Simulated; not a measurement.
# Be4Ba2N4, a composed functional: a self-consistent calculation at fixed positions

Program: an electronic-structure code (development build), plane waves with its own PAW datasets. The cell is a known structure type with other elements put in, at an estimated volume. It was generated, and needn't be a real material.

## Input

Lengths are in Å, energies in eV and positions fractional. Keys for the starting density, mixing and convergence are left out.

```yaml
crystal:
  lattice:
    - [-2.852046, 2.852046, 3.831222]
    - [2.852046, -2.852046, 3.831222]
    - [2.852046, 2.852046, -3.831222]
  atoms:
    - { symbol: Be, position: [0.872, 0.372, 0.244] }
    - { symbol: Be, position: [0.372, 0.128, 0.5] }
    - { symbol: Be, position: [0.128, 0.628, 0.756] }
    - { symbol: Be, position: [0.628, 0.872, 0.5] }
    - { symbol: Ba, position: [0.25, 0.25, 0.0] }
    - { symbol: Ba, position: [0.75, 0.75, 0.0] }
    - { symbol: "N", position: [0.333, 0.833, 0.166] }
    - { symbol: "N", position: [0.833, 0.667, 0.5] }
    - { symbol: "N", position: [0.667, 0.167, 0.834] }
    - { symbol: "N", position: [0.167, 0.333, 0.5] }
kpoints:
  mp_grid: { grid: [4, 4, 5], shift: [0.5, 0.5, 0.0] }
magnetization:
  spin_polarized: false
scf:
  occupations: { method: fermi_dirac }
  lower_state_search: "off"
hamiltonian:
  pseudopotentials: { kind: paw }
  xc: { exchange: { b88: 0.38, rpbe: 0.62 }, correlation: pbe }
basis:
  ecutwfc: 420
```

## Result

- Free energy: -13853.2312 eV per cell, -1385.3231 eV per atom (its zero depends on the PAW datasets)
- Energy extrapolated to zero smearing: -13853.2312 eV per cell
- Valence electrons: 48
- k-points at the start of the run: 26
- Spin: not polarised

Electrons near each atom are the smooth valence density's integral over a sphere (radii in Å: Be 1.31, Ba 1.40, N 1.02). The spheres may overlap, only waves up to 11 Å⁻¹ are summed, and the values aren't ionic charges.

| Atom | Electrons |
|---|---|
| Be 1 | 3.55 |
| Be 2 | 3.55 |
| Be 3 | 3.55 |
| Be 4 | 3.55 |
| Ba 5 | 7.52 |
| Ba 6 | 7.52 |
| N 7 | 5.04 |
| N 8 | 5.04 |
| N 9 | 5.04 |
| N 10 | 5.04 |

Long-wave Fourier components of the smooth valence density, as its integral over the cell times exp(-iG·r), in electrons:

| h k l | d, Å | Re | Im |
|---|---|---|---|
| 0 0 1 | 4.033 | 4.69 | 0.00 |
| 1 -1 0 | 4.033 | 4.69 | 0.00 |
| 1 1 -1 | 3.831 | 10.4 | 0.00 |
| 1 -1 1 | 2.852 | -0.67 | 0.00 |
| 1 -1 -1 | 2.852 | -0.67 | 0.00 |
| 0 2 -1 | 2.778 | -10.1 | 0.00 |
| 1 1 0 | 2.778 | -10.1 | 0.00 |
| 1 1 -2 | 2.778 | -10.1 | 0.00 |
| 2 0 -1 | 2.778 | -10.1 | 0.00 |
| 0 1 1 | 2.420 | 7.78 | 0.00 |
| 0 1 -2 | 2.420 | -7.78 | 0.00 |
| 1 0 1 | 2.420 | -7.78 | 0.00 |
| 1 0 -2 | 2.420 | 7.78 | 0.00 |
| 1 -2 0 | 2.420 | -7.78 | 0.00 |

This state isn't known to be the ground state.
